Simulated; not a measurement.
# Sn2Cu6, a composed functional: a self-consistent calculation at fixed positions

Program: an electronic-structure code (development build), plane waves with its own PAW datasets. The cell is a known structure type with other elements put in, at an estimated volume. It was generated, and needn't be a real material.

## Input

Lengths are in Å, energies in eV and positions fractional. Keys for the starting density, mixing and convergence are left out.

```yaml
crystal:
  lattice:
    - [4.992055, 0.0, 0.0]
    - [0.0, 4.992055, 0.0]
    - [0.0, 0.0, 4.992055]
  atoms:
    - { symbol: Sn, position: [0.0, 0.0, 0.0] }
    - { symbol: Sn, position: [0.5, 0.5, 0.5] }
    - { symbol: Cu, position: [0.25, 0.0, 0.5] }
    - { symbol: Cu, position: [0.5, 0.75, 0.0] }
    - { symbol: Cu, position: [0.75, 0.0, 0.5] }
    - { symbol: Cu, position: [0.5, 0.25, 0.0] }
    - { symbol: Cu, position: [0.0, 0.5, 0.75] }
    - { symbol: Cu, position: [0.0, 0.5, 0.25] }
kpoints:
  mp_grid: { grid: [4, 4, 4], shift: [0.5, 0.5, 0.5] }
magnetization:
  spin_polarized: false
scf:
  occupations: { method: fermi_dirac }
  lower_state_search: "off"
hamiltonian:
  pseudopotentials: { kind: paw }
  xc: { exchange: r2scan, correlation: pbe }
basis:
  ecutwfc: 500
```

## Result

- Free energy: -51859.2167 eV per cell, -6482.4021 eV per atom (its zero depends on the PAW datasets)
- Energy extrapolated to zero smearing: -51859.1661 eV per cell
- Valence electrons: 142
- k-points at the start of the run: 4
- Spin: not polarised

Electrons near each atom are the smooth valence density's integral over a sphere (radii in Å: Sn 1.40, Cu 1.40). The spheres may overlap, only waves up to 11 Å⁻¹ are summed, and the values aren't ionic charges.

| Atom | Electrons |
|---|---|
| Sn 1 | 12.13 |
| Sn 2 | 12.13 |
| Cu 3 | 18.45 |
| Cu 4 | 18.45 |
| Cu 5 | 18.45 |
| Cu 6 | 18.45 |
| Cu 7 | 18.45 |
| Cu 8 | 18.45 |

Long-wave Fourier components of the smooth valence density, as its integral over the cell times exp(-iG·r), in electrons:

| h k l | d, Å | Re | Im |
|---|---|---|---|
| 0 1 1 | 3.530 | -12.7 | 0.00 |
| 0 1 -1 | 3.530 | -12.7 | 0.00 |
| 1 0 1 | 3.530 | -12.7 | 0.00 |
| 1 0 -1 | 3.530 | -12.7 | 0.00 |
| 1 1 0 | 3.530 | -12.7 | 0.00 |
| 1 -1 0 | 3.530 | -12.7 | 0.00 |
| 0 0 2 | 2.496 | 40.2 | 0.00 |
| 0 2 0 | 2.496 | 40.2 | 0.00 |
| 2 0 0 | 2.496 | 40.2 | 0.00 |
| 0 1 2 | 2.232 | 49.3 | 0.00 |
| 0 1 -2 | 2.232 | 49.3 | 0.00 |
| 0 2 1 | 2.232 | -49.3 | 0.00 |
| 0 2 -1 | 2.232 | -49.3 | 0.00 |
| 1 0 2 | 2.232 | -49.3 | 0.00 |

This state isn't known to be the ground state.
